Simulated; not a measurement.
# Ga2Mo6, PBE with spin-orbit coupling: a self-consistent calculation at fixed positions

Program: an electronic-structure code (development build), plane waves with its own PAW datasets. The cell matches entry 4003992 of the Crystallography Open Database, at 0.993 times its volume per atom.

## Input

Lengths are in Å, energies in eV and positions fractional. Keys for the starting density, mixing and convergence are left out.

```yaml
crystal:
  lattice:
    - [4.92692716, 0.0, 0.0]
    - [0.0, 4.92692716, 0.0]
    - [0.0, 0.0, 4.92692716]
  atoms:
    - { symbol: Ga, position: [0.0, 0.0, 0.0] }
    - { symbol: Ga, position: [0.5, 0.5, 0.5] }
    - { symbol: Mo, position: [0.25, 0.0, 0.5], spin: 2, spin_axis: [0.0, 0.0, 1.0] }
    - { symbol: Mo, position: [0.5, 0.75, 0.0], spin: 2, spin_axis: [0.0, 0.0, 1.0] }
    - { symbol: Mo, position: [0.75, 0.0, 0.5], spin: 2, spin_axis: [0.0, 0.0, 1.0] }
    - { symbol: Mo, position: [0.5, 0.25, 0.0], spin: 2, spin_axis: [0.0, 0.0, 1.0] }
    - { symbol: Mo, position: [0.0, 0.5, 0.75], spin: 2, spin_axis: [0.0, 0.0, 1.0] }
    - { symbol: Mo, position: [0.0, 0.5, 0.25], spin: 2, spin_axis: [0.0, 0.0, 1.0] }
kpoints:
  mp_grid: { grid: [4, 4, 4], shift: [0.5, 0.5, 0.5] }
magnetization:
  noncollinear: true
  spin_orbit: true
scf:
  occupations: { method: fermi_dirac }
hamiltonian:
  pseudopotentials: { kind: paw_fr }
  xc: pbe
basis:
  ecutwfc: 420
```

## Result

- Free energy: -37310.8189 eV per cell, -4663.8524 eV per atom (its zero depends on the PAW datasets)
- Energy extrapolated to zero smearing: -37310.7788 eV per cell
- Valence electrons: 110
- k-points at the start of the run: 6
- Spin: spinor wavefunctions, with every site's spin moment under 0.01 μB

Electrons near each atom are the smooth valence density's integral over a sphere (radii in Å: Ga 1.40, Mo 1.40). The spheres may overlap, only waves up to 11 Å⁻¹ are summed, and the values aren't ionic charges.

| Atom | Electrons |
|---|---|
| Ga 1 | 12.66 |
| Ga 2 | 12.66 |
| Mo 3 | 12.91 |
| Mo 4 | 12.91 |
| Mo 5 | 12.91 |
| Mo 6 | 12.91 |
| Mo 7 | 12.91 |
| Mo 8 | 12.91 |

Long-wave Fourier components of the smooth valence density, as its integral over the cell times exp(-iG·r), in electrons:

| h k l | d, Å | Re | Im |
|---|---|---|---|
| 0 1 1 | 3.484 | 1.84 | 0.00 |
| 0 1 -1 | 3.484 | 1.84 | 0.00 |
| 1 0 1 | 3.484 | 1.84 | 0.00 |
| 1 0 -1 | 3.484 | 1.84 | 0.00 |
| 1 1 0 | 3.484 | 1.84 | 0.00 |
| 1 -1 0 | 3.484 | 1.84 | 0.00 |
| 0 0 2 | 2.463 | 28.3 | 0.00 |
| 0 2 0 | 2.463 | 28.3 | 0.00 |
| 2 0 0 | 2.463 | 28.3 | 0.00 |
| 0 1 2 | 2.203 | 20.4 | 0.00 |
| 0 1 -2 | 2.203 | 20.4 | 0.00 |
| 0 2 1 | 2.203 | -20.4 | 0.00 |
| 0 2 -1 | 2.203 | -20.4 | 0.00 |
| 1 0 2 | 2.203 | -20.4 | 0.00 |

This state isn't known to be the ground state.
